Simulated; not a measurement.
# ReScSr2O6, PBE: a self-consistent calculation at fixed positions

Program: an electronic-structure code (development build), plane waves with its own PAW datasets. The cell is a known structure type with other elements put in, at an estimated volume. It was generated, and needn't be a real material.

## Input

Lengths are in Å, energies in eV and positions fractional. Keys for the starting density, mixing and convergence are left out.

```yaml
crystal:
  lattice:
    - [0.0, 4.06452115, 4.06452115]
    - [4.06452115, 0.0, 4.06452115]
    - [4.06452115, 4.06452115, 0.0]
  atoms:
    - { symbol: Re, position: [0.0, 0.0, 0.0], spin: 2.0 }
    - { symbol: Sc, position: [0.5, 0.5, 0.5] }
    - { symbol: Sr, position: [0.25, 0.25, 0.25] }
    - { symbol: Sr, position: [0.75, 0.75, 0.75] }
    - { symbol: O, position: [0.760793329, 0.239206671, 0.239206671] }
    - { symbol: O, position: [0.239206671, 0.760793329, 0.760793329] }
    - { symbol: O, position: [0.239206671, 0.760793329, 0.239206671] }
    - { symbol: O, position: [0.760793329, 0.239206671, 0.760793329] }
    - { symbol: O, position: [0.239206671, 0.239206671, 0.760793329] }
    - { symbol: O, position: [0.760793329, 0.760793329, 0.239206671] }
kpoints:
  mp_grid: { grid: [4, 4, 4], shift: [0.0, 0.0, 0.0] }
magnetization:
  spin_polarized: true
scf:
  occupations: { method: fermi_dirac, width: 0.0708 }
hamiltonian:
  pseudopotentials: { kind: paw }
  xc: pbe
basis:
  ecutwfc: 420
```

## Result

- Free energy: -23508.6958 eV per cell, -2350.8696 eV per atom (its zero depends on the PAW datasets)
- Energy extrapolated to zero smearing: -23508.6656 eV per cell
- Valence electrons: 82
- k-points at the start of the run: 8
- Spin: collinear
- Total spin moment of the cell: about 1.6 μB

Electrons near each atom are the smooth valence density's integral over a sphere (radii in Å: Re 1.40, Sc 1.40, Sr 1.40, O 0.95). The spheres may overlap, only waves up to 11 Å⁻¹ are summed, and the values aren't ionic charges. The spin moments are the program's own, from other spheres that don't overlap.

| Atom | Electrons | Spin moment, μB |
|---|---|---|
| Re 1 | 14.56 | 0.65 |
| Sc 2 | 10.03 | 0.04 |
| Sr 3 | 7.99 | 0.01 |
| Sr 4 | 7.99 | 0.01 |
| O 5 | 5.73 | 0.03 |
| O 6 | 5.73 | 0.03 |
| O 7 | 5.73 | 0.03 |
| O 8 | 5.73 | 0.03 |
| O 9 | 5.73 | 0.03 |
| O 10 | 5.73 | 0.03 |

Long-wave Fourier components of the smooth valence density, as the integral over the cell of the density times exp(-iG·r), in electrons:

| h k l | d, Å | Re | Im |
|---|---|---|---|
| 0 0 1 | 4.693 | 5.04 | 0.00 |
| 0 1 0 | 4.693 | 5.04 | 0.00 |
| 1 0 0 | 4.693 | 5.04 | 0.00 |
| 1 1 1 | 4.693 | 5.04 | 0.00 |
| 0 1 1 | 4.064 | 16.2 | 0.00 |
| 1 0 1 | 4.064 | 16.2 | 0.00 |
| 1 1 0 | 4.064 | 16.2 | 0.00 |
| 0 1 -1 | 2.874 | 13.9 | 0.00 |
| 1 0 -1 | 2.874 | 13.9 | 0.00 |
| 1 1 2 | 2.874 | 13.9 | 0.00 |
| 1 2 1 | 2.874 | 13.9 | 0.00 |
| 1 -1 0 | 2.874 | 13.9 | 0.00 |
| 2 1 1 | 2.874 | 13.9 | 0.00 |
| 0 1 2 | 2.451 | 0.60 | 0.00 |

This state isn't known to be the ground state.
